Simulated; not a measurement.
# H2O4In2, PBEsol: a self-consistent calculation at fixed positions

Program: an electronic-structure code (development build), plane waves with its own PAW datasets. The cell matches entry 1527723 of the Crystallography Open Database, at 1.027 times its volume per atom.

## Input

Lengths are in Å, energies in eV and positions fractional. Keys for the starting density, mixing and convergence are left out.

```yaml
crystal:
  lattice:
    - [5.306291, 0.0, 0.0]
    - [0.0, 4.60013, 0.0]
    - [0.0, 0.0, 3.298778]
  atoms:
    - { symbol: H, position: [0.52, 0.213, 0.0] }
    - { symbol: H, position: [0.02, 0.787, 0.5] }
    - { symbol: O, position: [0.636, 0.018, 0.0] }
    - { symbol: O, position: [0.136, 0.982, 0.5] }
    - { symbol: O, position: [0.362, 0.478, 0.0] }
    - { symbol: O, position: [0.862, 0.522, 0.5] }
    - { symbol: In, position: [0.0, 0.26438, 0.0] }
    - { symbol: In, position: [0.5, 0.73562, 0.5] }
kpoints:
  mp_grid: { grid: [4, 4, 6], shift: [0.5, 0.0, 0.0] }
magnetization:
  spin_polarized: false
scf:
  occupations: { method: methfessel_paxton, width: 0.0442 }
  lower_state_search: "off"
hamiltonian:
  pseudopotentials: { kind: paw }
  xc: pbesol
basis:
  ecutwfc: 420
```

## Result

- Free energy: -13326.9438 eV per cell, -1665.8680 eV per atom (its zero depends on the PAW datasets)
- Energy extrapolated to zero smearing: -13326.9438 eV per cell
- Valence electrons: 52
- k-points at the start of the run: 24
- Spin: not polarised

Electrons near each atom are the smooth valence density's integral over a sphere (radii in Å: H 0.66, O 0.95, In 1.40). The spheres may overlap, only waves up to 11 Å⁻¹ are summed, and the values aren't ionic charges.

| Atom | Electrons |
|---|---|
| H 1 | 0.85 |
| H 2 | 0.85 |
| O 3 | 5.77 |
| O 4 | 5.77 |
| O 5 | 5.68 |
| O 6 | 5.68 |
| In 7 | 11.61 |
| In 8 | 11.61 |

Long-wave Fourier components of the smooth valence density, as its integral over the cell times exp(-iG·r), in electrons:

| h k l | d, Å | Re | Im |
|---|---|---|---|
| 0 1 0 | 4.600 | -1.48 | 0.00 |
| 1 1 0 | 3.476 | -0.03 | -14.0 |
| 1 -1 0 | 3.476 | 0.03 | 14.0 |
| 1 0 1 | 2.801 | 2.02 | 0.01 |
| 1 0 -1 | 2.801 | 2.02 | 0.01 |
| 0 1 1 | 2.681 | 0.00 | -16.5 |
| 0 1 -1 | 2.681 | 0.00 | -16.5 |
| 2 0 0 | 2.653 | 11.9 | -0.24 |
| 1 1 1 | 2.393 | -1.37 | 11.3 |
| 1 1 -1 | 2.393 | -1.37 | 11.3 |
| 1 -1 1 | 2.393 | -1.37 | 11.3 |
| 1 -1 -1 | 2.393 | -1.37 | 11.3 |
| 0 2 0 | 2.300 | 1.83 | 0.00 |
| 2 1 0 | 2.298 | -0.70 | -14.1 |

This state isn't known to be the ground state.
